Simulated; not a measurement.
# Mn2Pd4S7, a composed functional: a self-consistent calculation at fixed positions

Program: an electronic-structure code (development build), plane waves with its own PAW datasets. The cell is a crystal's, with a point defect. It was generated, and needn't be a real material.

## Input

Lengths are in Å, energies in eV and positions fractional. Keys for the starting density, mixing and convergence are left out.

```yaml
crystal:
  lattice:
    - [0.125608, 4.960948, 5.081533]
    - [5.469242, -0.153677, 5.360818]
    - [5.288434, 5.059425, 0.027131]
  atoms:
    - { symbol: Mn, position: [0.003453, 0.979496, 0.043074] }
    - { symbol: Mn, position: [0.244141, 0.257853, 0.282746] }
    - { symbol: Pd, position: [0.629441, 0.635635, 0.605973] }
    - { symbol: Pd, position: [0.087801, 0.612085, 0.645926] }
    - { symbol: Pd, position: [0.587702, 0.663166, 0.144486] }
    - { symbol: Pd, position: [0.603363, 0.140476, 0.648525] }
    - { symbol: S, position: [0.401896, 0.344942, 0.416892] }
    - { symbol: S, position: [0.411652, 0.857718, 0.828528] }
    - { symbol: S, position: [0.357183, 0.35782, 0.891925] }
    - { symbol: S, position: [0.89431, 0.416186, 0.86018] }
    - { symbol: S, position: [0.83219, 0.410635, 0.372915] }
    - { symbol: S, position: [0.830442, 0.8632, 0.888695] }
    - { symbol: S, position: [0.411917, 0.828803, 0.390579] }
kpoints:
  mp_grid: { grid: [3, 3, 3], shift: [0.0, 0.0, 0.5] }
magnetization:
  spin_polarized: false
scf:
  occupations: { method: fermi_dirac }
  lower_state_search: "off"
hamiltonian:
  pseudopotentials: { kind: paw }
  xc: { exchange: { rpw86: 0.59, slater: 0.41 }, correlation: lda }
basis:
  ecutwfc: 420
```

## Result

- Free energy: -42065.7801 eV per cell, -3235.8292 eV per atom (its zero depends on the PAW datasets)
- Energy extrapolated to zero smearing: -42065.4837 eV per cell
- Valence electrons: 144
- k-points at the start of the run: 14
- Spin: not polarised

Electrons near each atom are the smooth valence density's integral over a sphere (radii in Å: Mn 1.40, Pd 1.40, S 1.32). The spheres may overlap, only waves up to 11 Å⁻¹ are summed, and the values aren't ionic charges.

| Atom | Electrons |
|---|---|
| Mn 1 | 13.87 |
| Mn 2 | 14.28 |
| Pd 3 | 17.38 |
| Pd 4 | 17.42 |
| Pd 5 | 17.45 |
| Pd 6 | 17.40 |
| S 7 | 5.43 |
| S 8 | 5.28 |
| S 9 | 5.20 |
| S 10 | 5.52 |
| S 11 | 5.31 |
| S 12 | 5.30 |
| S 13 | 5.50 |

Long-wave Fourier components of the smooth valence density, as its integral over the cell times exp(-iG·r), in electrons:

| h k l | d, Å | Re | Im |
|---|---|---|---|
| 0 1 0 | 6.240 | -13.9 | 10.9 |
| 1 1 1 | 5.994 | -13.1 | -9.26 |
| 0 0 1 | 5.966 | -10.1 | 11.3 |
| 1 0 0 | 5.811 | -16.2 | 7.11 |
| 0 1 1 | 5.309 | 9.17 | 4.34 |
| 1 1 0 | 5.196 | -11.4 | -3.72 |
| 1 0 1 | 5.082 | 1.68 | 2.28 |
| 1 2 1 | 3.826 | 18.7 | -0.30 |
| 0 1 -1 | 3.725 | 25.2 | 7.14 |
| 1 -1 0 | 3.687 | 19.2 | 0.99 |
| 1 1 2 | 3.656 | 24.4 | -9.02 |
| 1 0 -1 | 3.611 | 26.8 | -1.78 |
| 2 1 1 | 3.548 | 20.4 | -10.4 |
| 0 2 1 | 3.258 | 28.3 | 32.8 |

This state isn't known to be the ground state.
